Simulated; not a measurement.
# Os4Hg2Se6, r2SCAN with spin-orbit coupling: a self-consistent calculation at fixed positions

Program: an electronic-structure code (development build), plane waves with its own PAW datasets. The cell is a known structure type with other elements put in, at an estimated volume. It was generated, and needn't be a real material.

## Input

Lengths are in Å, energies in eV and positions fractional. Keys for the starting density, mixing and convergence are left out.

```yaml
crystal:
  lattice:
    - [7.283972, 0.0, 0.0]
    - [0.0, 7.283972, 0.0]
    - [0.0, 0.0, 5.249571]
  atoms:
    - { symbol: Os, position: [0.0, 0.0, 0.0] }
    - { symbol: Os, position: [0.5, 0.0, 0.0] }
    - { symbol: Os, position: [0.0, 0.5, 0.0] }
    - { symbol: Os, position: [0.5, 0.5, 0.0] }
    - { symbol: Hg, position: [0.33333, 0.66667, 0.3507] }
    - { symbol: Hg, position: [0.66667, 0.33333, 0.6493] }
    - { symbol: Se, position: [0.8196, 0.1804, 0.2492] }
    - { symbol: Se, position: [0.8196, 0.6392, 0.2492] }
    - { symbol: Se, position: [0.3608, 0.1804, 0.2492] }
    - { symbol: Se, position: [0.1804, 0.8196, 0.7508] }
    - { symbol: Se, position: [0.6392, 0.8196, 0.7508] }
    - { symbol: Se, position: [0.1804, 0.3608, 0.7508] }
kpoints:
  mp_grid: { grid: [3, 3, 4], shift: [0.0, 0.0, 0.5] }
magnetization:
  noncollinear: true
  spin_orbit: true
scf:
  occupations: { method: fermi_dirac }
hamiltonian:
  pseudopotentials: { kind: paw_fr }
  xc: r2scan
basis:
  ecutwfc: 500
```

## Result

- Free energy: -105931.7276 eV per cell, -8827.6440 eV per atom (its zero depends on the PAW datasets)
- Energy extrapolated to zero smearing: -105931.5317 eV per cell
- Valence electrons: 200
- k-points at the start of the run: 12
- Spin: spinor wavefunctions, with every site's spin moment under 0.01 μB

Electrons near each atom are the smooth valence density's integral over a sphere (radii in Å: Os 1.40, Hg 1.40, Se 1.40). The spheres may overlap, only waves up to 11 Å⁻¹ are summed, and the values aren't ionic charges.

| Atom | Electrons |
|---|---|
| Os 1 | 14.73 |
| Os 2 | 15.18 |
| Os 3 | 15.18 |
| Os 4 | 14.55 |
| Hg 5 | 18.66 |
| Hg 6 | 18.66 |
| Se 7 | 15.15 |
| Se 8 | 15.36 |
| Se 9 | 15.36 |
| Se 10 | 15.15 |
| Se 11 | 15.36 |
| Se 12 | 15.36 |

Long-wave Fourier components of the smooth valence density, as its integral over the cell times exp(-iG·r), in electrons:

| h k l | d, Å | Re | Im |
|---|---|---|---|
| 0 1 0 | 7.284 | -12.2 | 0.00 |
| 1 0 0 | 7.284 | -12.2 | 0.00 |
| 0 0 1 | 5.250 | 32.7 | 0.00 |
| 1 1 0 | 5.151 | 7.75 | 0.00 |
| 1 -1 0 | 5.151 | -11.0 | 0.00 |
| 0 1 1 | 4.259 | 4.02 | 0.00 |
| 0 1 -1 | 4.259 | 14.4 | 0.00 |
| 1 0 1 | 4.259 | 14.4 | 0.00 |
| 1 0 -1 | 4.259 | 4.02 | 0.00 |
| 1 1 1 | 3.676 | -17.1 | 0.00 |
| 1 1 -1 | 3.676 | -17.1 | 0.00 |
| 1 -1 1 | 3.676 | 3.18 | 0.00 |
| 1 -1 -1 | 3.676 | 13.5 | 0.00 |
| 0 2 0 | 3.642 | -6.53 | 0.00 |

A later search on this cell and these settings reached a state 31 meV per atom lower, so the state above isn't the ground state.
